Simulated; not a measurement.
# Sr4Fe4O8, PBE +U: a self-consistent calculation at fixed positions

Program: an electronic-structure code (development build), plane waves with its own PAW datasets. The cell is strained, with displaced atoms. It was generated, and needn't be a real material.

## Input

Lengths are in Å, energies in eV and positions fractional. Keys for the starting density, mixing and convergence are left out.

```yaml
crystal:
  lattice:
    - [7.904518, 0.079119, 0.016506]
    - [0.046745, 4.19521, 3.572962]
    - [-0.032374, -4.160999, 3.533669]
  atoms:
    - { symbol: Sr, position: [0.239763, 0.475631, 0.9742] }
    - { symbol: Sr, position: [0.237995, 0.983067, 0.495607] }
    - { symbol: Sr, position: [0.767478, 0.509879, 0.039762] }
    - { symbol: Sr, position: [0.737236, 0.007686, 0.488449] }
    - { symbol: Fe, position: [0.004098, 0.023178, 0.004863], spin: 4.0 }
    - { symbol: Fe, position: [0.020353, 0.503422, 0.512175], spin: 4.0 }
    - { symbol: Fe, position: [0.528044, 0.027887, 0.959938], spin: 4.0 }
    - { symbol: Fe, position: [0.469741, 0.508863, 0.515126], spin: 4.0 }
    - { symbol: O, position: [0.244281, 0.031086, 0.999357] }
    - { symbol: O, position: [0.231205, 0.485321, 0.47022] }
    - { symbol: O, position: [0.760143, 0.999179, 0.958021] }
    - { symbol: O, position: [0.742114, 0.505261, 0.529377] }
    - { symbol: O, position: [0.990983, 0.725261, 0.25226] }
    - { symbol: O, position: [0.008907, 0.288908, 0.763682] }
    - { symbol: O, position: [0.498165, 0.735005, 0.248189] }
    - { symbol: O, position: [0.481352, 0.279825, 0.774143] }
kpoints:
  mp_grid: { grid: [3, 4, 4], shift: [0.0, 0.0, 0.5] }
magnetization:
  spin_polarized: true
scf:
  occupations: { method: fermi_dirac }
hamiltonian:
  pseudopotentials: { kind: paw }
  xc: pbe
  hubbard:
    projectors: all-electron-ortho-atomic
    sites: [{ species: Fe, l: d, u_eff: 4.57 }]
basis:
  ecutwfc: 420
```

## Result

- Free energy: -36640.3097 eV per cell, -2290.0194 eV per atom (its zero depends on the PAW datasets)
- Energy extrapolated to zero smearing: -36640.3087 eV per cell
- Valence electrons: 152
- k-points at the start of the run: 24
- Spin: collinear
- Total spin moment of the cell: about 0.0 μB

Electrons near each atom are the smooth valence density's integral over a sphere (radii in Å: Sr 1.40, Fe 1.40, O 0.95). The spheres may overlap, only waves up to 11 Å⁻¹ are summed, and the values aren't ionic charges. The spin moments are the program's own, from other spheres that don't overlap.

| Atom | Electrons | Spin moment, μB |
|---|---|---|
| Sr 1 | 8.22 | 0.00 |
| Sr 2 | 8.06 | 0.00 |
| Sr 3 | 8.13 | 0.00 |
| Sr 4 | 8.05 | 0.00 |
| Fe 5 | 15.61 | 3.19 |
| Fe 6 | 16.33 | -2.95 |
| Fe 7 | 15.73 | -3.13 |
| Fe 8 | 15.56 | 3.22 |
| O 9 | 5.66 | 0.04 |
| O 10 | 5.85 | -0.03 |
| O 11 | 5.73 | -0.04 |
| O 12 | 5.59 | 0.01 |
| O 13 | 5.66 | -0.01 |
| O 14 | 5.71 | 0.00 |
| O 15 | 5.59 | 0.03 |
| O 16 | 5.72 | -0.04 |

Long-wave Fourier components of the smooth valence density, as its integral over the cell times exp(-iG·r), in electrons:

| h k l | d, Å | Re | Im |
|---|---|---|---|
| 1 0 0 | 7.903 | 2.85 | -3.23 |
| 0 1 0 | 5.439 | -4.36 | -4.82 |
| 0 0 1 | 5.388 | 0.71 | 5.43 |
| 1 1 0 | 4.513 | -4.37 | 6.06 |
| 1 0 -1 | 4.472 | 0.73 | 9.44 |
| 1 -1 0 | 4.448 | 1.23 | 6.43 |
| 1 0 1 | 4.432 | 1.87 | 1.53 |
| 0 1 -1 | 4.177 | 25.1 | -8.98 |
| 2 0 0 | 3.952 | 24.9 | -5.08 |
| 1 1 -1 | 3.723 | 1.51 | 2.14 |
| 1 -1 1 | 3.664 | 1.13 | -5.14 |
| 0 1 1 | 3.553 | 65.6 | -6.54 |
| 1 1 1 | 3.246 | -4.33 | -4.35 |
| 1 -1 -1 | 3.236 | 4.71 | -0.63 |

This state isn't known to be the ground state.
